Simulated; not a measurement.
# S2F2Zr2, PBE: a self-consistent calculation at fixed positions

Program: an electronic-structure code (development build), plane waves with its own PAW datasets. The cell is a known structure type with other elements put in, then strained and with its atoms displaced. It was generated, and needn't be a real material.

## Input

Lengths are in Å, energies in eV and positions fractional. Keys for the starting density, mixing and convergence are left out.

```yaml
crystal:
  lattice:
    - [3.604183, 0.022571, -0.018138]
    - [0.022571, 3.628418, 0.023004]
    - [-0.032456, 0.041163, 6.500332]
  atoms:
    - { symbol: S, position: [0.222808, 0.263825, 0.633634] }
    - { symbol: S, position: [0.77527, 0.761766, 0.356587] }
    - { symbol: F, position: [0.716674, 0.223978, 0.997861] }
    - { symbol: F, position: [0.197289, 0.719835, 0.013264] }
    - { symbol: Zr, position: [0.248528, 0.247706, 0.242858] }
    - { symbol: Zr, position: [0.740311, 0.754556, 0.759853] }
kpoints:
  mp_grid: { grid: [5, 5, 3], shift: [0.5, 0.0, 0.0] }
magnetization:
  spin_polarized: false
scf:
  occupations: { method: gaussian, width: 0.1083 }
  lower_state_search: "off"
hamiltonian:
  pseudopotentials: { kind: paw }
  xc: pbe
basis:
  ecutwfc: 420
```

## Result

- Free energy: -11795.8220 eV per cell, -1965.9703 eV per atom (its zero depends on the PAW datasets)
- Energy extrapolated to zero smearing: -11795.8043 eV per cell
- Valence electrons: 50
- k-points at the start of the run: 38
- Spin: not polarised

Electrons near each atom are the smooth valence density's integral over a sphere (radii in Å: S 1.32, F 0.96, Zr 1.40). The spheres may overlap, only waves up to 11 Å⁻¹ are summed, and the values aren't ionic charges.

| Atom | Electrons |
|---|---|
| S 1 | 5.56 |
| S 2 | 5.57 |
| F 3 | 6.74 |
| F 4 | 6.74 |
| Zr 5 | 10.05 |
| Zr 6 | 9.98 |

Long-wave Fourier components of the smooth valence density, as its integral over the cell times exp(-iG·r), in electrons:

| h k l | d, Å | Re | Im |
|---|---|---|---|
| 0 0 1 | 6.500 | 7.66 | -0.68 |
| 0 1 0 | 3.628 | 0.12 | -0.02 |
| 1 0 0 | 3.604 | 1.47 | 0.18 |
| 0 0 2 | 3.250 | -2.78 | -0.63 |
| 0 1 1 | 3.185 | -7.63 | 0.02 |
| 1 0 -1 | 3.165 | 8.56 | 1.03 |
| 0 1 -1 | 3.151 | 7.38 | 0.36 |
| 1 0 1 | 3.138 | -8.51 | -0.16 |
| 1 1 0 | 2.573 | -4.46 | 4.34 |
| 1 -1 0 | 2.541 | 3.25 | -0.21 |
| 0 1 2 | 2.436 | -3.65 | 0.18 |
| 1 0 -2 | 2.426 | 5.66 | 0.39 |
| 0 1 -2 | 2.405 | 2.87 | -0.71 |
| 1 0 2 | 2.401 | -4.24 | -0.30 |

This state isn't known to be the ground state.
